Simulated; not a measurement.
# TlPt, r2SCAN: a self-consistent calculation at fixed positions

Program: an electronic-structure code (development build), plane waves with its own PAW datasets. The cell is a known structure type with other elements put in, at an estimated volume. It was generated, and needn't be a real material.

## Input

Lengths are in Å, energies in eV and positions fractional. Keys for the starting density, mixing and convergence are left out.

```yaml
crystal:
  lattice:
    - [0.0, 3.289113, 3.289113]
    - [3.289113, 0.0, 3.289113]
    - [3.289113, 3.289113, 0.0]
  atoms:
    - { symbol: Tl, position: [0.25, 0.25, 0.25] }
    - { symbol: Pt, position: [0.0, 0.0, 0.0] }
kpoints:
  mp_grid: { grid: [5, 5, 5], shift: [0.0, 0.0, 0.0] }
magnetization:
  spin_polarized: false
scf:
  occupations: { method: cold, width: 0.0156 }
  lower_state_search: "off"
hamiltonian:
  pseudopotentials: { kind: paw }
  xc: r2scan
basis:
  ecutwfc: 500
```

## Result

- Free energy: -23994.2276 eV per cell, -11997.1138 eV per atom (its zero depends on the PAW datasets)
- Energy extrapolated to zero smearing: -23994.2274 eV per cell
- Valence electrons: 31
- k-points at the start of the run: 10
- Spin: not polarised

Electrons near each atom are the smooth valence density's integral over a sphere (radii in Å: Tl 1.40, Pt 1.40). The spheres may overlap, only waves up to 11 Å⁻¹ are summed, and the values aren't ionic charges.

| Atom | Electrons |
|---|---|
| Tl 1 | 11.22 |
| Pt 2 | 16.80 |

Long-wave Fourier components of the smooth valence density, as its integral over the cell times exp(-iG·r), in electrons:

| h k l | d, Å | Re | Im |
|---|---|---|---|
| 0 0 1 | 3.798 | 13.1 | -8.50 |
| 0 1 0 | 3.798 | 13.1 | -8.50 |
| 1 0 0 | 3.798 | 13.1 | -8.50 |
| 1 1 1 | 3.798 | 13.1 | 8.50 |
| 0 1 1 | 3.289 | 4.24 | 0.00 |
| 1 0 1 | 3.289 | 4.24 | 0.00 |
| 1 1 0 | 3.289 | 4.24 | 0.00 |
| 0 1 -1 | 2.326 | 13.1 | 0.00 |
| 1 0 -1 | 2.326 | 13.1 | 0.00 |
| 1 1 2 | 2.326 | 13.1 | 0.00 |
| 1 2 1 | 2.326 | 13.1 | 0.00 |
| 1 -1 0 | 2.326 | 13.1 | 0.00 |
| 2 1 1 | 2.326 | 13.1 | 0.00 |
| 0 1 2 | 1.983 | 6.33 | 3.75 |

This state isn't known to be the ground state.
